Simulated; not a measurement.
# Cl8V2, r2SCAN: a self-consistent calculation at fixed positions

Program: an electronic-structure code (development build), plane waves with its own PAW datasets. The cell is a slab in vacuum. It was generated, and needn't be a real material.

## Input

Lengths are in Å, energies in eV and positions fractional. Keys for the starting density, mixing and convergence are left out.

```yaml
crystal:
  lattice:
    - [6.705826, 0.0, 0.0]
    - [-2.125853, 6.555826, 0.0]
    - [0.0, 0.0, 20.57591897]
  atoms:
    - { symbol: Cl, position: [0.129796, 0.923801, 0.41310427] }
    - { symbol: Cl, position: [0.477367, 0.435914, 0.58689573] }
    - { symbol: Cl, position: [0.447035, 0.969935, 0.56790371] }
    - { symbol: Cl, position: [0.971114, 0.545693, 0.55495008] }
    - { symbol: Cl, position: [0.165413, 0.386294, 0.42802035] }
    - { symbol: Cl, position: [0.63768, 0.80446, 0.44282539] }
    - { symbol: Cl, position: [0.968656, 0.074908, 0.55353843] }
    - { symbol: Cl, position: [0.642891, 0.288478, 0.44333888] }
    - { symbol: V, position: [0.722453, 0.253543, 0.55342116], spin: 2.0 }
    - { symbol: V, position: [0.891639, 0.10684, 0.43875478], spin: 2.0 }
kpoints:
  mp_grid: { grid: [3, 3, 1], shift: [0.0, 0.0, 0.0] }
magnetization:
  spin_polarized: true
scf:
  occupations: { method: fermi_dirac }
hamiltonian:
  pseudopotentials: { kind: paw }
  xc: r2scan
efield:
  axis: 3
  dipole_correction: true
basis:
  ecutwfc: 500
```

## Result

- Free energy: -14513.4240 eV per cell, -1451.3424 eV per atom (its zero depends on the PAW datasets)
- Energy extrapolated to zero smearing: -14513.3882 eV per cell
- Valence electrons: 82
- k-points at the start of the run: 5
- Spin: collinear
- Total spin moment of the cell: about -0.1 μB

Electrons near each atom are the smooth valence density's integral over a sphere (radii in Å: Cl 1.28, V 1.40). The spheres may overlap, only waves up to 11 Å⁻¹ are summed, and the values aren't ionic charges. The spin moments are the program's own, from other spheres that don't overlap.

| Atom | Electrons | Spin moment, μB |
|---|---|---|
| Cl 1 | 6.16 | -0.02 |
| Cl 2 | 6.13 | 0.02 |
| Cl 3 | 6.16 | -0.07 |
| Cl 4 | 6.18 | -0.07 |
| Cl 5 | 6.17 | 0.08 |
| Cl 6 | 6.16 | 0.09 |
| Cl 7 | 6.20 | 0.01 |
| Cl 8 | 6.21 | 0.00 |
| V 9 | 12.19 | 0.89 |
| V 10 | 12.13 | -0.98 |

Long-wave Fourier components of the smooth valence density, as the integral over the cell of the density times exp(-iG·r), in electrons:

| h k l | d, Å | Re | Im |
|---|---|---|---|
| 0 0 1 | 20.576 | -74.2 | -0.95 |
| 0 0 2 | 10.288 | 53.2 | 1.46 |
| 0 0 3 | 6.859 | -25.4 | -1.24 |
| 0 1 0 | 6.556 | 9.94 | -21.9 |
| 1 0 0 | 6.379 | 6.43 | 17.2 |
| 0 1 1 | 6.246 | -7.29 | 15.2 |
| 0 1 -1 | 6.246 | -11.1 | 25.4 |
| 1 0 1 | 6.093 | -7.96 | -23.0 |
| 1 0 -1 | 6.093 | -4.31 | -10.4 |
| 0 1 2 | 5.529 | 3.84 | -7.32 |
| 0 1 -2 | 5.529 | 10.3 | -24.3 |
| 1 -1 0 | 5.497 | -6.84 | 7.49 |
| 1 0 2 | 5.421 | 8.24 | 25.3 |
| 1 0 -2 | 5.421 | 2.27 | 4.81 |

This state isn't known to be the ground state.
